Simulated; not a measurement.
# SbNaF6, a composed functional: a self-consistent calculation at fixed positions

Program: an electronic-structure code (development build), plane waves with its own PAW datasets. The cell matches entry 2101697 of the Crystallography Open Database, at 0.989 times its volume per atom.

## Input

Lengths are in Å, energies in eV and positions fractional. Keys for the starting density, mixing and convergence are left out.

```yaml
crystal:
  lattice:
    - [0.0, 4.08431491, 4.08431491]
    - [4.08431491, 0.0, 4.08431491]
    - [4.08431491, 4.08431491, 0.0]
  atoms:
    - { symbol: Sb, position: [0.0, 0.0, 0.0] }
    - { symbol: Na, position: [0.5, 0.5, 0.5] }
    - { symbol: F, position: [0.774, 0.226, 0.226] }
    - { symbol: F, position: [0.226, 0.774, 0.226] }
    - { symbol: F, position: [0.226, 0.774, 0.774] }
    - { symbol: F, position: [0.774, 0.226, 0.774] }
    - { symbol: F, position: [0.226, 0.226, 0.774] }
    - { symbol: F, position: [0.774, 0.774, 0.226] }
kpoints:
  mp_grid: { grid: [4, 4, 4], shift: [0.0, 0.0, 0.0] }
magnetization:
  spin_polarized: false
scf:
  occupations: { method: fermi_dirac }
  lower_state_search: "off"
hamiltonian:
  pseudopotentials: { kind: paw }
  xc: { exchange: slater, correlation: pbe }
basis:
  ecutwfc: 420
```

## Result

- Free energy: -12442.3633 eV per cell, -1555.2954 eV per atom (its zero depends on the PAW datasets)
- Energy extrapolated to zero smearing: -12442.3633 eV per cell
- Valence electrons: 66
- k-points at the start of the run: 8
- Spin: not polarised

Electrons near each atom are the smooth valence density's integral over a sphere (radii in Å: Sb 1.40, Na 1.40, F 0.96). The spheres may overlap, only waves up to 11 Å⁻¹ are summed, and the values aren't ionic charges.

| Atom | Electrons |
|---|---|
| Sb 1 | 15.04 |
| Na 2 | 8.45 |
| F 3 | 6.74 |
| F 4 | 6.74 |
| F 5 | 6.74 |
| F 6 | 6.74 |
| F 7 | 6.74 |
| F 8 | 6.74 |

Long-wave Fourier components of the smooth valence density, as its integral over the cell times exp(-iG·r), in electrons:

| h k l | d, Å | Re | Im |
|---|---|---|---|
| 0 0 1 | 4.716 | 9.43 | 0.00 |
| 0 1 0 | 4.716 | 9.43 | 0.00 |
| 1 0 0 | 4.716 | 9.43 | 0.00 |
| 1 1 1 | 4.716 | 9.43 | 0.00 |
| 0 1 1 | 4.084 | 30.7 | 0.00 |
| 1 0 1 | 4.084 | 30.7 | 0.00 |
| 1 1 0 | 4.084 | 30.7 | 0.00 |
| 0 1 -1 | 2.888 | 5.25 | 0.00 |
| 1 0 -1 | 2.888 | 5.25 | 0.00 |
| 1 1 2 | 2.888 | 5.25 | 0.00 |
| 1 2 1 | 2.888 | 5.25 | 0.00 |
| 1 -1 0 | 2.888 | 5.25 | 0.00 |
| 2 1 1 | 2.888 | 5.25 | 0.00 |
| 0 0 2 | 2.358 | -13.5 | 0.00 |

This state isn't known to be the ground state.
